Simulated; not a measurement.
# AsY, HSE06: a self-consistent calculation at fixed positions

Program: an electronic-structure code (development build), plane waves with its own PAW datasets. The cell is a known structure type with other elements put in, at an estimated volume. It was generated, and needn't be a real material.

## Input

Lengths are in Å, energies in eV and positions fractional. Keys for the starting density, mixing and convergence are left out.

```yaml
crystal:
  lattice:
    - [0.0, 2.896313, 2.896313]
    - [2.896313, 0.0, 2.896313]
    - [2.896313, 2.896313, 0.0]
  atoms:
    - { symbol: As, position: [0.0, 0.0, 0.0] }
    - { symbol: "Y", position: [0.5, 0.5, 0.5] }
kpoints:
  mp_grid: { grid: [3, 3, 3], shift: [0, 0, 0] }
magnetization:
  spin_polarized: false
scf:
  occupations: { method: fermi_dirac, width: 0.0237 }
hamiltonian:
  pseudopotentials: { kind: paw }
  xc: hse06
basis:
  ecutwfc: 420
```

## Result

The hybrid ran on the mesh above. Its free energy and density were then corrected to a 5×5×5 mesh, by adding the change that a PBE run showed between the two meshes.

- Free energy: -8711.8194 eV per cell, -4355.9097 eV per atom (its zero depends on the PAW datasets)
- Valence electrons: 26
- k-points at the start of the run: 4
- Spin: not polarised

Electrons near each atom are the smooth valence density's integral over a sphere (radii in Å: As 1.40, Y 1.40). The spheres may overlap, only waves up to 11 Å⁻¹ are summed, and the values aren't ionic charges.

| Atom | Electrons |
|---|---|
| As 1 | 14.28 |
| Y 2 | 8.80 |

Long-wave Fourier components of the smooth valence density, as its integral over the cell times exp(-iG·r), in electrons:

| h k l | d, Å | Re | Im |
|---|---|---|---|
| 0 1 0 | 3.344 | 5.02 | 0.00 |
| 1 0 0 | 3.344 | 5.02 | 0.00 |
| 0 0 1 | 3.344 | 5.02 | 0.00 |
| 1 1 1 | 3.344 | 5.02 | 0.00 |
| 0 1 1 | 2.896 | 14.9 | 0.00 |
| 1 0 1 | 2.896 | 14.9 | 0.00 |
| 1 1 0 | 2.896 | 14.9 | 0.00 |
| 0 1 -1 | 2.048 | 10.2 | 0.00 |
| 1 0 -1 | 2.048 | 10.2 | 0.00 |
| 1 1 2 | 2.048 | 10.2 | 0.00 |
| 1 2 1 | 2.048 | 10.2 | 0.00 |
| 1 -1 0 | 2.048 | 10.2 | 0.00 |
| 2 1 1 | 2.048 | 10.2 | 0.00 |
| 0 2 1 | 1.746 | 3.99 | 0.00 |

This state isn't known to be the ground state.
